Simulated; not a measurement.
# Cu2TaSc, r2SCAN: a self-consistent calculation at fixed positions

Program: an electronic-structure code (development build), plane waves with its own PAW datasets. The cell is a known structure type with other elements put in, then strained and with its atoms displaced. It was generated, and needn't be a real material.

## Input

Lengths are in Å, energies in eV and positions fractional. Keys for the starting density, mixing and convergence are left out.

```yaml
crystal:
  lattice:
    - [0.051954, 2.993171, 3.010325]
    - [3.069012, 0.039926, 3.022353]
    - [3.086885, 3.023073, 0.022052]
  atoms:
    - { symbol: Cu, position: [0.249109, 0.240678, 0.255008] }
    - { symbol: Cu, position: [0.754598, 0.752027, 0.74349] }
    - { symbol: Ta, position: [0.996849, 0.998637, 0.004851] }
    - { symbol: Sc, position: [0.510075, 0.491483, 0.501654] }
kpoints:
  mp_grid: { grid: [5, 5, 5], shift: [0.5, 0.5, 0.5] }
magnetization:
  spin_polarized: false
scf:
  occupations: { method: fermi_dirac }
  lower_state_search: "off"
hamiltonian:
  pseudopotentials: { kind: paw }
  xc: r2scan
basis:
  ecutwfc: 500
```

## Result

- Free energy: -25346.5196 eV per cell, -6336.6299 eV per atom (its zero depends on the PAW datasets)
- Energy extrapolated to zero smearing: -25346.4496 eV per cell
- Valence electrons: 62
- k-points at the start of the run: 63
- Spin: not polarised

Electrons near each atom are the smooth valence density's integral over a sphere (radii in Å: Cu 1.40, Ta 1.40, Sc 1.40). The spheres may overlap, only waves up to 11 Å⁻¹ are summed, and the values aren't ionic charges.

| Atom | Electrons |
|---|---|
| Cu 1 | 19.12 |
| Cu 2 | 19.12 |
| Ta 3 | 11.46 |
| Sc 4 | 10.08 |

Long-wave Fourier components of the smooth valence density, as its integral over the cell times exp(-iG·r), in electrons:

| h k l | d, Å | Re | Im |
|---|---|---|---|
| 1 1 1 | 3.525 | 0.05 | 0.12 |
| 0 0 1 | 3.491 | -0.58 | -0.17 |
| 0 1 0 | 3.463 | 1.65 | -0.29 |
| 1 0 0 | 3.445 | 1.06 | 0.60 |
| 0 1 1 | 3.051 | -16.3 | -0.69 |
| 1 1 0 | 3.005 | -16.2 | -0.20 |
| 1 0 1 | 2.988 | -16.3 | -0.34 |
| 1 1 2 | 2.160 | 32.5 | 0.23 |
| 1 2 1 | 2.153 | 32.3 | 1.11 |
| 1 0 -1 | 2.129 | 32.0 | -0.43 |
| 2 1 1 | 2.122 | 31.9 | -0.19 |
| 0 1 -1 | 2.115 | 31.8 | 0.85 |
| 1 -1 0 | 2.110 | 31.7 | -1.28 |
| 1 2 2 | 1.852 | -0.37 | -0.14 |

This state isn't known to be the ground state.
